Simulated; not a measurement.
# Ir4Ge8Tb4, PBE: a self-consistent calculation at fixed positions

Program: an electronic-structure code (development build), plane waves with its own PAW datasets. The cell is strained, with displaced atoms. It was generated, and needn't be a real material.

## Input

Lengths are in Å, energies in eV and positions fractional. Keys for the starting density, mixing and convergence are left out.

```yaml
crystal:
  lattice:
    - [0.047876, -0.276999, 8.79107]
    - [4.365011, -0.06999, 0.02314]
    - [2.027571, 8.294394, -4.634545]
  atoms:
    - { symbol: Ir, position: [0.397797, 0.353152, 0.295163] }
    - { symbol: Ir, position: [0.114251, 0.642317, 0.723536] }
    - { symbol: Ir, position: [0.615395, 0.643443, 0.709743] }
    - { symbol: Ir, position: [0.897204, 0.322225, 0.297866] }
    - { symbol: Ge, position: [0.630025, 0.220429, 0.603679] }
    - { symbol: Ge, position: [0.044856, 0.809681, 0.391907] }
    - { symbol: Ge, position: [0.362834, 0.789602, 0.401793] }
    - { symbol: Ge, position: [0.958556, 0.164148, 0.602806] }
    - { symbol: Ge, position: [0.572657, 0.423723, 0.149059] }
    - { symbol: Ge, position: [0.432914, 0.531884, 0.875013] }
    - { symbol: Tb, position: [0.246349, 0.028947, 0.996477] }
    - { symbol: Tb, position: [0.761441, 0.995693, 0.02803] }
    - { symbol: Ge, position: [0.097239, 0.41677, 0.170004] }
    - { symbol: Ge, position: [0.922831, 0.545446, 0.847229] }
    - { symbol: Tb, position: [0.71982, 0.775213, 0.421292] }
    - { symbol: Tb, position: [0.279562, 0.201772, 0.575431] }
kpoints:
  mp_grid: { grid: [3, 4, 3], shift: [0.0, 0.5, 0.5] }
magnetization:
  spin_polarized: false
scf:
  occupations: { method: fermi_dirac }
  lower_state_search: "off"
hamiltonian:
  pseudopotentials: { kind: paw }
  xc: pbe
basis:
  ecutwfc: 420
```

## Result

- Free energy: -121866.1767 eV per cell, -7616.6360 eV per atom (its zero depends on the PAW datasets)
- Energy extrapolated to zero smearing: -121864.5087 eV per cell
- Valence electrons: 256
- k-points at the start of the run: 18
- Spin: not polarised

Electrons near each atom are the smooth valence density's integral over a sphere (radii in Å: Ir 1.40, Ge 1.40, Tb 1.40). The spheres may overlap, only waves up to 11 Å⁻¹ are summed, and the values aren't ionic charges.

| Atom | Electrons |
|---|---|
| Ir 1 | 16.27 |
| Ir 2 | 16.12 |
| Ir 3 | 16.17 |
| Ir 4 | 16.22 |
| Ge 5 | 13.28 |
| Ge 6 | 13.27 |
| Ge 7 | 13.19 |
| Ge 8 | 13.19 |
| Ge 9 | 13.32 |
| Ge 10 | 13.24 |
| Tb 11 | 16.83 |
| Tb 12 | 16.81 |
| Ge 13 | 13.19 |
| Ge 14 | 13.13 |
| Tb 15 | 16.95 |
| Tb 16 | 16.94 |

Long-wave Fourier components of the smooth valence density, as its integral over the cell times exp(-iG·r), in electrons:

| h k l | d, Å | Re | Im |
|---|---|---|---|
| 0 0 1 | 8.176 | -22.9 | -4.40 |
| 1 0 -1 | 7.941 | -1.74 | -1.62 |
| 1 0 0 | 7.542 | 1.53 | -1.57 |
| 1 0 -2 | 4.764 | -11.5 | -4.20 |
| 1 0 1 | 4.507 | -1.65 | -0.36 |
| 2 0 -1 | 4.389 | -26.4 | -0.22 |
| 0 1 0 | 4.249 | -21.6 | -8.26 |
| 0 1 1 | 4.183 | -22.4 | -7.00 |
| 0 0 2 | 4.088 | -1.71 | 1.30 |
| 2 0 -2 | 3.971 | 5.42 | 0.89 |
| 1 1 0 | 3.922 | 0.65 | 0.73 |
| 1 -1 -1 | 3.893 | -10.1 | 3.16 |
| 2 0 0 | 3.771 | -2.56 | -1.77 |
| 1 1 -1 | 3.616 | -1.12 | 5.44 |

This state isn't known to be the ground state.
